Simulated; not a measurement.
# Ge2Sc2O8, a composed functional: a self-consistent calculation at fixed positions

Program: an electronic-structure code (development build), plane waves with its own PAW datasets. The cell is a known structure type with other elements put in, then strained and with its atoms displaced. It was generated, and needn't be a real material.

## Input

Lengths are in Å, energies in eV and positions fractional. Keys for the starting density, mixing and convergence are left out.

```yaml
crystal:
  lattice:
    - [-0.016343, 4.984077, 0.000158]
    - [4.954336, -0.016343, 0.001495]
    - [2.467383, 2.483696, -5.357083]
  atoms:
    - { symbol: Ge, position: [0.014682, 0.015181, 0.994803] }
    - { symbol: Ge, position: [0.754123, 0.24395, 0.510672] }
    - { symbol: Sc, position: [0.497566, 0.502658, 0.998544] }
    - { symbol: Sc, position: [0.260612, 0.749972, 0.498829] }
    - { symbol: O, position: [0.234064, 0.341363, 0.836167] }
    - { symbol: O, position: [0.112031, 0.169011, 0.324891] }
    - { symbol: O, position: [0.905794, 0.827654, 0.812669] }
    - { symbol: O, position: [0.586645, 0.50965, 0.339466] }
    - { symbol: O, position: [0.50985, 0.885354, 0.675874] }
    - { symbol: O, position: [0.643332, 0.082265, 0.162618] }
    - { symbol: O, position: [0.850536, 0.424303, 0.659677] }
    - { symbol: O, position: [0.170186, 0.738845, 0.164848] }
kpoints:
  mp_grid: { grid: [4, 4, 4], shift: [0.5, 0.5, 0.5] }
magnetization:
  spin_polarized: false
scf:
  occupations: { method: fermi_dirac }
  lower_state_search: "off"
hamiltonian:
  pseudopotentials: { kind: paw }
  xc: { exchange: { slater: 0.45, rpw86: 0.55 }, correlation: lyp }
basis:
  ecutwfc: 420
```

## Result

- Free energy: -17258.8308 eV per cell, -1438.2359 eV per atom (its zero depends on the PAW datasets)
- Energy extrapolated to zero smearing: -17258.6864 eV per cell
- Valence electrons: 98
- k-points at the start of the run: 32
- Spin: not polarised

Electrons near each atom are the smooth valence density's integral over a sphere (radii in Å: Ge 1.40, Sc 1.40, O 0.95). The spheres may overlap, only waves up to 11 Å⁻¹ are summed, and the values aren't ionic charges.

| Atom | Electrons |
|---|---|
| Ge 1 | 14.63 |
| Ge 2 | 14.58 |
| Sc 3 | 9.66 |
| Sc 4 | 9.65 |
| O 5 | 5.81 |
| O 6 | 5.64 |
| O 7 | 5.60 |
| O 8 | 5.64 |
| O 9 | 5.67 |
| O 10 | 5.63 |
| O 11 | 5.72 |
| O 12 | 5.66 |

Long-wave Fourier components of the smooth valence density, as its integral over the cell times exp(-iG·r), in electrons:

| h k l | d, Å | Re | Im |
|---|---|---|---|
| 0 0 1 | 5.358 | -0.21 | 1.57 |
| 1 0 0 | 4.519 | 4.42 | 3.14 |
| 1 0 1 | 4.519 | 2.12 | -4.89 |
| 0 1 0 | 4.498 | 3.93 | -4.47 |
| 0 1 1 | 4.496 | 4.51 | 2.96 |
| 1 -1 0 | 3.525 | 0.25 | 2.63 |
| 1 1 1 | 3.502 | -0.27 | 0.18 |
| 1 -1 1 | 2.946 | 27.5 | -0.01 |
| 1 -1 -1 | 2.945 | 31.8 | -0.32 |
| 1 1 0 | 2.932 | 28.0 | -2.83 |
| 1 1 2 | 2.931 | 33.6 | -3.04 |
| 1 0 -1 | 2.903 | 9.01 | -10.6 |
| 1 0 2 | 2.903 | 8.54 | 6.33 |
| 0 1 -1 | 2.898 | 8.05 | 5.89 |

This state isn't known to be the ground state.
